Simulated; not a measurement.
# PdZr, PBE: a self-consistent calculation at fixed positions

Program: an electronic-structure code (development build), plane waves with its own PAW datasets. The cell is a known structure type with other elements put in, at an estimated volume. It was generated, and needn't be a real material.

## Input

Lengths are in Å, energies in eV and positions fractional. Keys for the starting density, mixing and convergence are left out.

```yaml
crystal:
  lattice:
    - [3.30181997, 0.0, 0.0]
    - [0.0, 3.30181997, 0.0]
    - [0.0, 0.0, 3.30181997]
  atoms:
    - { symbol: Pd, position: [0.0, 0.0, 0.0], spin: 1, spin_axis: [1.0, 0.0, 0.0] }
    - { symbol: Zr, position: [0.5, 0.5, 0.5] }
kpoints:
  mp_grid: { grid: [5, 5, 5], shift: [0.5, 0.5, 0.5] }
magnetization:
  noncollinear: true
  spin_orbit: false
  spin_spiral: { q: [0.0, 0.0, 0.0] }
scf:
  occupations: { method: fermi_dirac }
hamiltonian:
  pseudopotentials: { kind: paw }
  xc: pbe
basis:
  ecutwfc: 420
```

## Result

- Free energy: -11157.9114 eV per cell, -5578.9557 eV per atom (its zero depends on the PAW datasets)
- Energy extrapolated to zero smearing: -11157.8738 eV per cell
- Valence electrons: 30
- k-points at the start of the run: 10
- Spin: spinor wavefunctions, with every site's spin moment under 0.01 μB

Electrons near each atom are the smooth valence density's integral over a sphere (radii in Å: Pd 1.40, Zr 1.40). The spheres may overlap, only waves up to 11 Å⁻¹ are summed, and the values aren't ionic charges.

| Atom | Electrons |
|---|---|
| Pd 1 | 17.46 |
| Zr 2 | 10.08 |

Long-wave Fourier components of the smooth valence density, as the integral over the cell of the density times exp(-iG·r), in electrons:

| h k l | d, Å | Re | Im |
|---|---|---|---|
| 0 0 1 | 3.302 | 5.96 | 0.00 |
| 0 1 0 | 3.302 | 5.96 | 0.00 |
| 1 0 0 | 3.302 | 5.96 | 0.00 |
| 0 1 1 | 2.335 | 13.2 | 0.00 |
| 0 1 -1 | 2.335 | 13.2 | 0.00 |
| 1 0 1 | 2.335 | 13.2 | 0.00 |
| 1 0 -1 | 2.335 | 13.2 | 0.00 |
| 1 1 0 | 2.335 | 13.2 | 0.00 |
| 1 -1 0 | 2.335 | 13.2 | 0.00 |
| 1 1 1 | 1.906 | 3.90 | 0.00 |
| 1 1 -1 | 1.906 | 3.90 | 0.00 |
| 1 -1 1 | 1.906 | 3.90 | 0.00 |
| 1 -1 -1 | 1.906 | 3.90 | 0.00 |
| 0 0 2 | 1.651 | 7.23 | 0.00 |

This state isn't known to be the ground state.
